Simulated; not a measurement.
# TeSBi, HSE06: a self-consistent calculation at fixed positions

Program: an electronic-structure code (development build), plane waves with its own PAW datasets. The cell is a known structure type with other elements put in, then strained and with its atoms displaced. It was generated, and needn't be a real material.

## Input

Lengths are in Å, energies in eV and positions fractional. Keys for the starting density, mixing and convergence are left out.

```yaml
crystal:
  lattice:
    - [3.950475, 0.053465, -0.010102]
    - [-1.928935, 3.483654, 0.000425]
    - [-0.015888, -0.008401, 6.264023]
  atoms:
    - { symbol: Te, position: [0.675929, 0.339946, 0.426235] }
    - { symbol: S, position: [0.33798, 0.671479, 0.718062] }
    - { symbol: Bi, position: [0.009214, 0.009601, 0.004808] }
kpoints:
  mp_grid: { grid: [3, 3, 2], shift: [0, 0, 0] }
magnetization:
  spin_polarized: false
scf:
  occupations: { method: fermi_dirac }
hamiltonian:
  pseudopotentials: { kind: paw }
  xc: hse06
basis:
  ecutwfc: 420
```

## Result

The hybrid ran on the mesh above. Its free energy and density were then corrected to a 5×5×3 mesh, by adding the change that a PBE run showed between the two meshes.

- Free energy: -20286.2856 eV per cell, -6762.0952 eV per atom (its zero depends on the PAW datasets)
- Valence electrons: 37
- k-points at the start of the run: 10
- Spin: not polarised

Electrons near each atom are the smooth valence density's integral over a sphere (radii in Å: Te 1.40, S 1.32, Bi 1.40). The spheres may overlap, only waves up to 11 Å⁻¹ are summed, and the values aren't ionic charges.

| Atom | Electrons |
|---|---|
| Te 1 | 13.88 |
| S 2 | 5.13 |
| Bi 3 | 12.58 |

Long-wave Fourier components of the smooth valence density, as its integral over the cell times exp(-iG·r), in electrons:

| h k l | d, Å | Re | Im |
|---|---|---|---|
| 0 0 1 | 6.264 | -0.86 | -1.75 |
| 0 1 0 | 3.509 | 1.89 | -6.56 |
| 1 0 0 | 3.482 | 2.62 | 6.10 |
| 1 -1 0 | 3.403 | 1.97 | -6.12 |
| 0 0 2 | 3.132 | 11.3 | 6.26 |
| 0 1 -1 | 3.065 | 18.6 | 5.42 |
| 0 1 1 | 3.058 | 6.83 | 7.01 |
| 1 0 -1 | 3.051 | 6.00 | -7.85 |
| 1 0 1 | 3.036 | 17.9 | -7.27 |
| 1 -1 -1 | 2.994 | 18.1 | 6.10 |
| 1 -1 1 | 2.986 | 6.55 | 7.37 |
| 0 1 -2 | 2.340 | -1.26 | -1.98 |
| 1 0 -2 | 2.335 | 10.1 | 7.33 |
| 0 1 2 | 2.334 | 9.32 | -8.37 |

This state isn't known to be the ground state.
